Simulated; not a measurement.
# Ba2FeVO6, a composed functional: a self-consistent calculation at fixed positions

Program: an electronic-structure code (development build), plane waves with its own PAW datasets. The cell is a known structure type with other elements put in, at an estimated volume. It was generated, and needn't be a real material.

## Input

Lengths are in Å, energies in eV and positions fractional. Keys for the starting density, mixing and convergence are left out.

```yaml
crystal:
  lattice:
    - [0.0, 3.995803, 3.995803]
    - [3.995803, 0.0, 3.995803]
    - [3.995803, 3.995803, 0.0]
  atoms:
    - { symbol: Ba, position: [0.25, 0.25, 0.25] }
    - { symbol: Ba, position: [0.75, 0.75, 0.75] }
    - { symbol: Fe, position: [0.5, 0.5, 0.5] }
    - { symbol: V, position: [0.0, 0.0, 0.0] }
    - { symbol: O, position: [0.7568, 0.2432, 0.2432] }
    - { symbol: O, position: [0.2432, 0.7568, 0.2432] }
    - { symbol: O, position: [0.2432, 0.7568, 0.7568] }
    - { symbol: O, position: [0.7568, 0.2432, 0.7568] }
    - { symbol: O, position: [0.2432, 0.2432, 0.7568] }
    - { symbol: O, position: [0.7568, 0.7568, 0.2432] }
kpoints:
  mp_grid: { grid: [2, 2, 2], shift: [0, 0, 0] }
magnetization:
  spin_polarized: false
scf:
  occupations: { method: fermi_dirac }
hamiltonian:
  pseudopotentials: { kind: paw }
  xc:
    exchange: pbe
    correlation: pbe
    exx: [{ coeff: 0.217, omega: 0.722 }, { coeff: 0.083 }]
basis:
  ecutwfc: 420
```

## Result

The hybrid ran on the mesh above. Its free energy and density were then corrected to a 4×4×4 mesh, by adding the change that a PBE run showed between the two meshes.

- Free energy: -22706.9047 eV per cell, -2270.6905 eV per atom (its zero depends on the PAW datasets)
- Valence electrons: 85
- k-points at the start of the run: 3
- Spin: not polarised

Electrons near each atom are the smooth valence density's integral over a sphere (radii in Å: Ba 1.40, Fe 1.40, V 1.40, O 0.95). The spheres may overlap, only waves up to 11 Å⁻¹ are summed, and the values aren't ionic charges.

| Atom | Electrons |
|---|---|
| Ba 1 | 7.41 |
| Ba 2 | 7.41 |
| Fe 3 | 15.80 |
| V 4 | 13.13 |
| O 5 | 5.67 |
| O 6 | 5.67 |
| O 7 | 5.67 |
| O 8 | 5.67 |
| O 9 | 5.67 |
| O 10 | 5.67 |

Long-wave Fourier components of the smooth valence density, as its integral over the cell times exp(-iG·r), in electrons:

| h k l | d, Å | Re | Im |
|---|---|---|---|
| 0 0 1 | 4.614 | -1.85 | 0.00 |
| 0 1 0 | 4.614 | -1.85 | 0.00 |
| 1 0 0 | 4.614 | -1.85 | 0.00 |
| 1 1 1 | 4.614 | -1.85 | 0.00 |
| 0 1 1 | 3.996 | 22.2 | 0.00 |
| 1 0 1 | 3.996 | 22.2 | 0.00 |
| 1 1 0 | 3.996 | 22.2 | 0.00 |
| 1 1 2 | 2.825 | 16.1 | 0.00 |
| 1 2 1 | 2.825 | 16.1 | 0.00 |
| 1 -1 0 | 2.825 | 16.1 | 0.00 |
| 2 1 1 | 2.825 | 16.1 | 0.00 |
| 0 1 -1 | 2.825 | 16.1 | 0.00 |
| 1 0 -1 | 2.825 | 16.1 | 0.00 |
| 0 2 1 | 2.410 | -3.40 | 0.00 |

This state isn't known to be the ground state.
